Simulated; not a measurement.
# Bi2O9LaTa2, a composed functional: a self-consistent calculation at fixed positions

Program: an electronic-structure code (development build), plane waves with its own PAW datasets. The cell is disordered. It was generated, and needn't be a real material.

## Input

Lengths are in Å, energies in eV and positions fractional. Keys for the starting density, mixing and convergence are left out.

```yaml
crystal:
  lattice:
    - [5.359644, 1.106961, -0.320647]
    - [-0.734764, 6.27039, 0.293194]
    - [0.458184, -0.306635, 5.962718]
  atoms:
    - { symbol: Bi, position: [0.548984, 0.629966, 0.044269] }
    - { symbol: Bi, position: [0.558856, 0.076543, 0.009705] }
    - { symbol: O, position: [0.099795, 0.393983, 0.293003] }
    - { symbol: O, position: [0.699427, 0.53457, 0.392596] }
    - { symbol: O, position: [0.469444, 0.343561, 0.266182] }
    - { symbol: La, position: [0.552121, 0.966038, 0.512147] }
    - { symbol: O, position: [0.990227, 0.632315, 0.14899] }
    - { symbol: O, position: [0.116813, 0.997429, 0.759554] }
    - { symbol: O, position: [0.710661, 0.592622, 0.684731] }
    - { symbol: O, position: [0.446659, 0.439499, 0.544731] }
    - { symbol: O, position: [0.044616, 0.755248, 0.882676] }
    - { symbol: O, position: [0.719113, 0.346238, 0.821358] }
    - { symbol: Ta, position: [0.056666, 0.016252, 0.191733] }
    - { symbol: Ta, position: [0.158412, 0.376172, 0.847005] }
kpoints:
  mp_grid: { grid: [4, 3, 3], shift: [0.5, 0.0, 0.0] }
magnetization:
  spin_polarized: false
scf:
  occupations: { method: fermi_dirac }
  lower_state_search: "off"
hamiltonian:
  pseudopotentials: { kind: paw }
  xc:
    exchange: { pbe: { weight: 1.0, kappa: 0.531, mu: 0.1171 } }
    correlation: { pbe: { weight: 1.0, beta: 0.0345 } }
basis:
  ecutwfc: 420
```

## Result

- Free energy: -55257.6072 eV per cell, -3946.9719 eV per atom (its zero depends on the PAW datasets)
- Energy extrapolated to zero smearing: -55257.4168 eV per cell
- Valence electrons: 121
- k-points at the start of the run: 18
- Spin: not polarised

Electrons near each atom are the smooth valence density's integral over a sphere (radii in Å: Bi 1.40, O 0.95, La 1.40, Ta 1.40). The spheres may overlap, only waves up to 11 Å⁻¹ are summed, and the values aren't ionic charges.

| Atom | Electrons |
|---|---|
| Bi 1 | 12.86 |
| Bi 2 | 13.15 |
| O 3 | 5.32 |
| O 4 | 5.39 |
| O 5 | 5.47 |
| La 6 | 8.20 |
| O 7 | 5.41 |
| O 8 | 5.42 |
| O 9 | 5.45 |
| O 10 | 5.39 |
| O 11 | 5.41 |
| O 12 | 5.51 |
| Ta 13 | 10.84 |
| Ta 14 | 10.68 |

Long-wave Fourier components of the smooth valence density, as its integral over the cell times exp(-iG·r), in electrons:

| h k l | d, Å | Re | Im |
|---|---|---|---|
| 0 1 0 | 6.297 | -10.1 | -4.30 |
| 0 0 1 | 5.987 | 22.2 | -2.65 |
| 1 0 0 | 5.463 | -10.2 | 3.23 |
| 0 1 -1 | 4.370 | 3.96 | 4.15 |
| 1 1 0 | 4.310 | -3.45 | -1.89 |
| 0 1 1 | 4.309 | 5.22 | 0.97 |
| 1 0 1 | 4.050 | 3.56 | -1.78 |
| 1 0 -1 | 4.021 | 5.03 | -3.24 |
| 1 -1 0 | 3.965 | 12.7 | -9.46 |
| 1 1 -1 | 3.504 | -2.50 | 4.55 |
| 1 1 1 | 3.491 | 2.59 | 4.36 |
| 1 -1 1 | 3.328 | -3.94 | -3.28 |
| 1 -1 -1 | 3.284 | -6.57 | 4.81 |
| 0 2 0 | 3.149 | 21.3 | -2.21 |

This state isn't known to be the ground state.
